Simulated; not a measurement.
# Rb6Pb3Cl18, PBEsol: a self-consistent calculation at fixed positions

Program: an electronic-structure code (development build), plane waves with its own PAW datasets. The cell is a slab in vacuum. It was generated, and needn't be a real material.

## Input

Lengths are in Å, energies in eV and positions fractional. Keys for the starting density, mixing and convergence are left out.

```yaml
crystal:
  lattice:
    - [7.381808, 0.0, 0.0]
    - [0.186926, 7.176513, 0.0]
    - [0.0, 0.0, 26.822839]
  atoms:
    - { symbol: Rb, position: [0.119868, 0.594921, 0.139905] }
    - { symbol: Rb, position: [0.594317, 0.040544, 0.321334] }
    - { symbol: Rb, position: [0.139476, 0.521499, 0.505874] }
    - { symbol: Rb, position: [0.61443, 0.085312, 0.148613] }
    - { symbol: Rb, position: [0.126163, 0.570807, 0.322308] }
    - { symbol: Rb, position: [0.612249, 0.028641, 0.513267] }
    - { symbol: Pb, position: [0.162505, 0.078311, 0.053539] }
    - { symbol: Pb, position: [0.630432, 0.558011, 0.230539] }
    - { symbol: Pb, position: [0.116109, 0.018519, 0.418179] }
    - { symbol: Cl, position: [0.138074, 0.105289, 0.132271] }
    - { symbol: Cl, position: [0.625633, 0.535006, 0.320931] }
    - { symbol: Cl, position: [0.114157, 0.984199, 0.506783] }
    - { symbol: Cl, position: [0.334892, 0.383639, 0.053719] }
    - { symbol: Cl, position: [0.852742, 0.818146, 0.226048] }
    - { symbol: Cl, position: [0.358018, 0.265874, 0.413113] }
    - { symbol: Cl, position: [0.602398, 0.550325, 0.146912] }
    - { symbol: Cl, position: [0.11715, 0.051121, 0.320555] }
    - { symbol: Cl, position: [0.658198, 0.509298, 0.516051] }
    - { symbol: Cl, position: [0.910415, 0.844313, 0.053335] }
    - { symbol: Cl, position: [0.373146, 0.33334, 0.23035] }
    - { symbol: Cl, position: [0.876744, 0.801538, 0.412309] }
    - { symbol: Cl, position: [0.900371, 0.313974, 0.039287] }
    - { symbol: Cl, position: [0.322858, 0.801993, 0.224027] }
    - { symbol: Cl, position: [0.886223, 0.252058, 0.412559] }
    - { symbol: Cl, position: [0.344205, 0.843097, 0.047958] }
    - { symbol: Cl, position: [0.90872, 0.334262, 0.226802] }
    - { symbol: Cl, position: [0.362137, 0.805666, 0.418064] }
kpoints:
  mp_grid: { grid: [3, 3, 1], shift: [0.0, 0.0, 0.0] }
magnetization:
  spin_polarized: false
scf:
  occupations: { method: gaussian, width: 0.276 }
  lower_state_search: "off"
hamiltonian:
  pseudopotentials: { kind: paw }
  xc: pbesol
basis:
  ecutwfc: 420
```

## Result

- Free energy: -73690.5967 eV per cell, -2729.2814 eV per atom (its zero depends on the PAW datasets)
- Energy extrapolated to zero smearing: -73690.5921 eV per cell
- Valence electrons: 222
- k-points at the start of the run: 5
- Spin: not polarised

Electrons near each atom are the smooth valence density's integral over a sphere (radii in Å: Rb 1.40, Pb 1.40, Cl 1.28). The spheres may overlap, only waves up to 11 Å⁻¹ are summed, and the values aren't ionic charges.

| Atom | Electrons |
|---|---|
| Rb 1 | 7.46 |
| Rb 2 | 7.43 |
| Rb 3 | 7.43 |
| Rb 4 | 7.44 |
| Rb 5 | 7.43 |
| Rb 6 | 7.42 |
| Pb 7 | 12.50 |
| Pb 8 | 12.15 |
| Pb 9 | 12.27 |
| Cl 10 | 6.43 |
| Cl 11 | 6.18 |
| Cl 12 | 6.26 |
| Cl 13 | 6.16 |
| Cl 14 | 6.18 |
| Cl 15 | 6.19 |
| Cl 16 | 6.29 |
| Cl 17 | 6.17 |
| Cl 18 | 6.14 |
| Cl 19 | 6.18 |
| Cl 20 | 6.19 |
| Cl 21 | 6.24 |
| Cl 22 | 6.12 |
| Cl 23 | 6.15 |
| Cl 24 | 6.23 |
| Cl 25 | 6.36 |
| Cl 26 | 6.17 |
| Cl 27 | 6.25 |

Long-wave Fourier components of the smooth valence density, as its integral over the cell times exp(-iG·r), in electrons:

| h k l | d, Å | Re | Im |
|---|---|---|---|
| 0 0 1 | 26.823 | -16.0 | -126 |
| 0 0 2 | 13.411 | 18.1 | -9.19 |
| 0 0 3 | 8.941 | -18.0 | -35.2 |
| 1 0 0 | 7.379 | 12.5 | -17.7 |
| 0 1 0 | 7.176 | 12.1 | -2.37 |
| 1 0 1 | 7.115 | -4.11 | -5.66 |
| 1 0 -1 | 7.115 | 4.16 | -4.80 |
| 0 1 1 | 6.933 | -3.36 | -2.49 |
| 0 1 -1 | 6.933 | -7.17 | -6.32 |
| 0 0 4 | 6.706 | 18.9 | -6.53 |
| 1 0 2 | 6.465 | 22.3 | -16.3 |
| 1 0 -2 | 6.465 | 20.3 | -27.5 |
| 0 1 2 | 6.328 | 26.3 | 1.09 |
| 0 1 -2 | 6.328 | 28.3 | -19.6 |

This state isn't known to be the ground state.
